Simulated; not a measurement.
# Mn2P2Li2, a composed functional: a self-consistent calculation at fixed positions

Program: an electronic-structure code (development build), plane waves with its own PAW datasets. The cell matches entry 1534138 of the Crystallography Open Database, at 1.037 times its volume per atom.

## Input

Lengths are in Å, energies in eV and positions fractional. Keys for the starting density, mixing and convergence are left out.

```yaml
crystal:
  lattice:
    - [4.183557, 0.0, 0.0]
    - [0.0, 4.183557, 0.0]
    - [0.0, 0.0, 6.029869]
  atoms:
    - { symbol: Mn, position: [0.0, 0.0, 0.0] }
    - { symbol: Mn, position: [0.5, 0.5, 0.0] }
    - { symbol: P, position: [0.0, 0.5, 0.7638] }
    - { symbol: P, position: [0.5, 0.0, 0.2362] }
    - { symbol: Li, position: [0.0, 0.0, 0.5] }
    - { symbol: Li, position: [0.5, 0.5, 0.5] }
kpoints:
  mp_grid: { grid: [3, 3, 2], shift: [0, 0, 0] }
magnetization:
  spin_polarized: false
scf:
  occupations: { method: fermi_dirac }
hamiltonian:
  pseudopotentials: { kind: paw }
  xc: { exchange: pbe, correlation: pbe, exx: { coeff: 0.42 } }
basis:
  ecutwfc: 420
```

## Result

The hybrid ran on the mesh above. Its free energy and density were then corrected to a 4×4×3 mesh, by adding the change that a PBE run showed between the two meshes.

- Free energy: -9714.6458 eV per cell, -1619.1076 eV per atom (its zero depends on the PAW datasets)
- Valence electrons: 46
- k-points at the start of the run: 6
- Spin: not polarised

Electrons near each atom are the smooth valence density's integral over a sphere (radii in Å: Mn 1.40, P 1.39, Li 1.40). The spheres may overlap, only waves up to 11 Å⁻¹ are summed, and the values aren't ionic charges.

| Atom | Electrons |
|---|---|
| Mn 1 | 14.18 |
| Mn 2 | 14.18 |
| P 3 | 4.61 |
| P 4 | 4.61 |
| Li 5 | 2.68 |
| Li 6 | 2.68 |

Long-wave Fourier components of the smooth valence density, as its integral over the cell times exp(-iG·r), in electrons:

| h k l | d, Å | Re | Im |
|---|---|---|---|
| 0 0 1 | 6.030 | 22.6 | 0.00 |
| 0 1 1 | 3.437 | 0.00 | -4.67 |
| 0 1 -1 | 3.437 | 0.00 | 4.67 |
| 1 0 1 | 3.437 | 0.00 | 4.67 |
| 1 0 -1 | 3.437 | 0.00 | -4.67 |
| 0 0 2 | 3.015 | 21.0 | 0.00 |
| 1 1 0 | 2.958 | 20.4 | 0.00 |
| 1 -1 0 | 2.958 | 20.4 | 0.00 |
| 1 1 1 | 2.656 | 15.4 | 0.00 |
| 1 1 -1 | 2.656 | 15.4 | 0.00 |
| 1 -1 1 | 2.656 | 15.4 | 0.00 |
| 1 -1 -1 | 2.656 | 15.4 | 0.00 |
| 0 1 2 | 2.446 | 0.00 | -0.35 |
| 0 1 -2 | 2.446 | 0.00 | 0.35 |

This state isn't known to be the ground state.
